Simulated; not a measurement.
# SrB6, r2SCAN: a self-consistent calculation at fixed positions

Program: an electronic-structure code (development build), plane waves with its own PAW datasets. The cell matches entry 5910016 of the Crystallography Open Database, at 1.047 times its volume per atom.

## Input

Lengths are in Å, energies in eV and positions fractional. Keys for the starting density, mixing and convergence are left out.

```yaml
crystal:
  lattice:
    - [4.255034, 0.0, 0.0]
    - [0.0, 4.255034, 0.0]
    - [0.0, 0.0, 4.255034]
  atoms:
    - { symbol: Sr, position: [0.0, 0.0, 0.0] }
    - { symbol: B, position: [0.5, 0.5, 0.207] }
    - { symbol: B, position: [0.5, 0.5, 0.793] }
    - { symbol: B, position: [0.207, 0.5, 0.5] }
    - { symbol: B, position: [0.793, 0.5, 0.5] }
    - { symbol: B, position: [0.5, 0.207, 0.5] }
    - { symbol: B, position: [0.5, 0.793, 0.5] }
kpoints:
  mp_grid: { grid: [4, 4, 4], shift: [0.5, 0.5, 0.5] }
magnetization:
  spin_polarized: false
scf:
  occupations: { method: cold, width: 0.0269 }
  lower_state_search: "off"
hamiltonian:
  pseudopotentials: { kind: paw }
  xc: r2scan
basis:
  ecutwfc: 500
```

## Result

- Free energy: -4498.0886 eV per cell, -642.5841 eV per atom (its zero depends on the PAW datasets)
- Energy extrapolated to zero smearing: -4498.0886 eV per cell
- Valence electrons: 28
- k-points at the start of the run: 4
- Spin: not polarised

Electrons near each atom are the smooth valence density's integral over a sphere (radii in Å: Sr 1.40, B 1.15). The spheres may overlap, only waves up to 11 Å⁻¹ are summed, and the values aren't ionic charges.

| Atom | Electrons |
|---|---|
| Sr 1 | 8.00 |
| B 2 | 3.47 |
| B 3 | 3.47 |
| B 4 | 3.47 |
| B 5 | 3.47 |
| B 6 | 3.47 |
| B 7 | 3.47 |

Long-wave Fourier components of the smooth valence density, as its integral over the cell times exp(-iG·r), in electrons:

| h k l | d, Å | Re | Im |
|---|---|---|---|
| 0 0 1 | 4.255 | -0.83 | 0.00 |
| 0 1 0 | 4.255 | -0.83 | 0.00 |
| 1 0 0 | 4.255 | -0.83 | 0.00 |
| 0 1 1 | 3.009 | 5.93 | 0.00 |
| 0 1 -1 | 3.009 | 5.93 | 0.00 |
| 1 0 1 | 3.009 | 5.93 | 0.00 |
| 1 0 -1 | 3.009 | 5.93 | 0.00 |
| 1 1 0 | 3.009 | 5.93 | 0.00 |
| 1 -1 0 | 3.009 | 5.93 | 0.00 |
| 1 1 1 | 2.457 | 5.15 | 0.00 |
| 1 1 -1 | 2.457 | 5.15 | 0.00 |
| 1 -1 1 | 2.457 | 5.15 | 0.00 |
| 1 -1 -1 | 2.457 | 5.15 | 0.00 |
| 0 0 2 | 2.127 | 4.10 | 0.00 |

This state isn't known to be the ground state.
